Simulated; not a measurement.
# Ni5Ga2, a composed functional: a self-consistent calculation at fixed positions

Program: an electronic-structure code (development build), plane waves with its own PAW datasets. The cell is a crystal's, with a point defect. It was generated, and needn't be a real material.

## Input

Lengths are in Å, energies in eV and positions fractional. Keys for the starting density, mixing and convergence are left out.

```yaml
crystal:
  lattice:
    - [5.1132, 0.022872, 0.044384]
    - [0.01832, 4.052597, -0.018342]
    - [0.038556, -0.019892, 4.371644]
  atoms:
    - { symbol: Ni, position: [0.995006, 0.249102, 0.667592] }
    - { symbol: Ni, position: [0.497757, 0.24881, 0.666733] }
    - { symbol: Ni, position: [0.498162, 0.755084, 0.339378] }
    - { symbol: Ni, position: [0.252016, 0.750733, 0.828646] }
    - { symbol: Ni, position: [0.744267, 0.251833, 0.172557] }
    - { symbol: Ga, position: [0.250573, 0.241971, 0.169917] }
    - { symbol: Ga, position: [0.743802, 0.746192, 0.840529] }
kpoints:
  mp_grid: { grid: [4, 5, 4], shift: [0.5, 0.5, 0.0] }
magnetization:
  spin_polarized: false
scf:
  occupations: { method: fermi_dirac }
  lower_state_search: "off"
hamiltonian:
  pseudopotentials: { kind: paw }
  xc: { exchange: r2scan, correlation: pbe }
basis:
  ecutwfc: 500
```

## Result

- Free energy: -36803.3545 eV per cell, -5257.6221 eV per atom (its zero depends on the PAW datasets)
- Energy extrapolated to zero smearing: -36803.2441 eV per cell
- Valence electrons: 116
- k-points at the start of the run: 40
- Spin: not polarised

Electrons near each atom are the smooth valence density's integral over a sphere (radii in Å: Ni 1.38, Ga 1.40). The spheres may overlap, only waves up to 11 Å⁻¹ are summed, and the values aren't ionic charges.

| Atom | Electrons |
|---|---|
| Ni 1 | 17.85 |
| Ni 2 | 18.05 |
| Ni 3 | 17.89 |
| Ni 4 | 17.85 |
| Ni 5 | 17.87 |
| Ga 6 | 12.40 |
| Ga 7 | 12.40 |

Long-wave Fourier components of the smooth valence density, as its integral over the cell times exp(-iG·r), in electrons:

| h k l | d, Å | Re | Im |
|---|---|---|---|
| 1 0 0 | 5.112 | -17.5 | 0.08 |
| 0 0 1 | 4.371 | 1.76 | 13.5 |
| 0 1 0 | 4.052 | 0.86 | -15.3 |
| 1 0 1 | 3.352 | 15.5 | 12.6 |
| 1 0 -1 | 3.294 | -1.28 | -11.7 |
| 1 1 0 | 3.190 | 9.26 | -14.9 |
| 1 -1 0 | 3.162 | -10.2 | 13.0 |
| 0 1 -1 | 2.985 | 4.11 | 7.48 |
| 0 1 1 | 2.958 | -4.60 | 6.24 |
| 1 -1 1 | 2.584 | 6.46 | -6.97 |
| 1 1 1 | 2.581 | -6.55 | 6.80 |
| 1 1 -1 | 2.572 | 13.4 | 5.51 |
| 2 0 0 | 2.556 | -3.95 | 0.27 |
| 1 -1 -1 | 2.540 | -12.3 | -6.91 |

This state isn't known to be the ground state.
